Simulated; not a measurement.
# Cu2Sc2O4, PBE +U: a self-consistent calculation at fixed positions

Program: an electronic-structure code (development build), plane waves with its own PAW datasets. The cell matches entry 4000167 of the Crystallography Open Database, at 1.045 times its volume per atom.

## Input

Lengths are in Å, energies in eV and positions fractional. Keys for the starting density, mixing and convergence are left out.

```yaml
crystal:
  lattice:
    - [3.29040795, 0.0, 0.0]
    - [-1.64520397, 2.84957934, 0.0]
    - [0.0, 0.0, 11.6009664]
  atoms:
    - { symbol: Cu, position: [0.3333, 0.6667, 0.25] }
    - { symbol: Cu, position: [0.6666, 0.3333, 0.75] }
    - { symbol: Sc, position: [0.0, 0.0, 0.0] }
    - { symbol: Sc, position: [0.0, 0.0, 0.5] }
    - { symbol: O, position: [0.3333, 0.6667, 0.08994] }
    - { symbol: O, position: [0.6666, 0.3333, 0.58994] }
    - { symbol: O, position: [0.3333, 0.6667, 0.41006] }
    - { symbol: O, position: [0.6667, 0.3334, 0.91006] }
kpoints:
  mp_grid: { grid: [6, 6, 2], shift: [0.0, 0.0, 0.5] }
magnetization:
  spin_polarized: false
scf:
  occupations: { method: fermi_dirac }
hamiltonian:
  pseudopotentials: { kind: paw }
  xc: pbe
  hubbard: { projectors: atomic, sites: [{ species: Cu, l: d, u_eff: 5.95 }] }
basis:
  ecutwfc: 420
```

## Result

- Free energy: -19799.5784 eV per cell, -2474.9473 eV per atom (its zero depends on the PAW datasets)
- Energy extrapolated to zero smearing: -19799.5784 eV per cell
- Valence electrons: 84
- k-points at the start of the run: 36
- Spin: not polarised

Electrons near each atom are the smooth valence density's integral over a sphere (radii in Å: Cu 1.40, Sc 1.40, O 0.95). The spheres may overlap, only waves up to 11 Å⁻¹ are summed, and the values aren't ionic charges.

| Atom | Electrons |
|---|---|
| Cu 1 | 18.91 |
| Cu 2 | 18.91 |
| Sc 3 | 9.82 |
| Sc 4 | 9.82 |
| O 5 | 5.72 |
| O 6 | 5.72 |
| O 7 | 5.72 |
| O 8 | 5.72 |

Eigenvalues of the Hubbard occupation matrices (for one spin):

- Cu 1 3d: 0.93 1.00 1.00 1.00 1.00
- Cu 2 3d: 0.93 1.00 1.00 1.00 1.00

Long-wave Fourier components of the smooth valence density, as its integral over the cell times exp(-iG·r), in electrons:

| h k l | d, Å | Re | Im |
|---|---|---|---|
| 0 0 2 | 5.801 | -7.25 | 0.00 |
| 0 0 4 | 2.900 | 29.9 | 0.00 |
| 0 1 0 | 2.850 | -11.0 | 0.00 |
| 1 0 0 | 2.850 | -11.0 | -0.01 |
| 1 -1 0 | 2.850 | -11.0 | -0.01 |
| 0 1 1 | 2.767 | 32.2 | 0.00 |
| 0 1 -1 | 2.767 | -32.2 | 0.00 |
| 1 0 1 | 2.767 | -32.2 | -0.01 |
| 1 0 -1 | 2.767 | 32.2 | 0.01 |
| 1 -1 1 | 2.767 | 32.2 | 0.01 |
| 1 -1 -1 | 2.767 | -32.2 | -0.01 |
| 0 1 2 | 2.558 | 20.9 | 0.00 |
| 0 1 -2 | 2.558 | 20.9 | 0.00 |
| 1 0 2 | 2.558 | 20.9 | 0.01 |

This state isn't known to be the ground state.
